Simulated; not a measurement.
# Cr8Ca4, a composed functional: a self-consistent calculation at fixed positions

Program: an electronic-structure code (development build), plane waves with its own PAW datasets. The cell is a known structure type with other elements put in, then strained and with its atoms displaced. It was generated, and needn't be a real material.

## Input

Lengths are in Å, energies in eV and positions fractional. Keys for the starting density, mixing and convergence are left out.

```yaml
crystal:
  lattice:
    - [5.524182, 0.005668, 0.006869]
    - [-2.757182, 4.768067, -0.008851]
    - [0.011149, -0.010151, 8.950826]
  atoms:
    - { symbol: Cr, position: [0.817389, 0.652625, 0.268199] }
    - { symbol: Cr, position: [0.157115, 0.776703, 0.763731] }
    - { symbol: Cr, position: [0.304087, 0.137848, 0.24851] }
    - { symbol: Cr, position: [0.18616, 0.353837, 0.754134] }
    - { symbol: Cr, position: [0.822163, 0.179564, 0.242597] }
    - { symbol: Cr, position: [0.682822, 0.829008, 0.771144] }
    - { symbol: Cr, position: [0.98651, 0.980574, 0.99809] }
    - { symbol: Cr, position: [0.991496, 0.998757, 0.517232] }
    - { symbol: Ca, position: [0.326912, 0.642791, 0.07139] }
    - { symbol: Ca, position: [0.646345, 0.337342, 0.564345] }
    - { symbol: Ca, position: [0.351427, 0.699385, 0.444927] }
    - { symbol: Ca, position: [0.6427, 0.310532, 0.920192] }
kpoints:
  mp_grid: { grid: [4, 4, 2], shift: [0.0, 0.0, 0.0] }
magnetization:
  spin_polarized: false
scf:
  occupations: { method: fermi_dirac }
  lower_state_search: "off"
hamiltonian:
  pseudopotentials: { kind: paw }
  xc:
    exchange: { pbe: { weight: 1.0, kappa: 0.475, mu: 0.1648 } }
    correlation: lyp
basis:
  ecutwfc: 420
```

## Result

- Free energy: -34042.7530 eV per cell, -2836.8961 eV per atom (its zero depends on the PAW datasets)
- Energy extrapolated to zero smearing: -34042.3584 eV per cell
- Valence electrons: 152
- k-points at the start of the run: 20
- Spin: not polarised

Electrons near each atom are the smooth valence density's integral over a sphere (radii in Å: Cr 1.40, Ca 1.40). The spheres may overlap, only waves up to 11 Å⁻¹ are summed, and the values aren't ionic charges.

| Atom | Electrons |
|---|---|
| Cr 1 | 13.16 |
| Cr 2 | 13.25 |
| Cr 3 | 13.16 |
| Cr 4 | 13.28 |
| Cr 5 | 13.14 |
| Cr 6 | 13.27 |
| Cr 7 | 13.21 |
| Cr 8 | 13.13 |
| Ca 9 | 8.58 |
| Ca 10 | 8.58 |
| Ca 11 | 8.57 |
| Ca 12 | 8.60 |

Long-wave Fourier components of the smooth valence density, as its integral over the cell times exp(-iG·r), in electrons:

| h k l | d, Å | Re | Im |
|---|---|---|---|
| 0 0 1 | 8.951 | 1.81 | 2.47 |
| 1 0 0 | 4.785 | 18.4 | 1.07 |
| 1 -1 0 | 4.777 | 18.4 | 0.01 |
| 0 1 0 | 4.771 | 15.8 | 3.81 |
| 0 0 2 | 4.475 | -26.1 | 4.59 |
| 1 0 1 | 4.222 | 10.4 | -0.17 |
| 1 -1 1 | 4.220 | -11.2 | 3.48 |
| 1 0 -1 | 4.218 | -8.74 | -1.41 |
| 0 1 -1 | 4.214 | 12.2 | 4.22 |
| 1 -1 -1 | 4.208 | 11.3 | 1.27 |
| 0 1 1 | 4.206 | -10.4 | -3.93 |
| 1 -1 2 | 3.271 | 7.76 | -0.70 |
| 1 0 2 | 3.270 | -3.23 | -1.51 |
| 0 1 -2 | 3.268 | 12.4 | 0.80 |

This state isn't known to be the ground state.
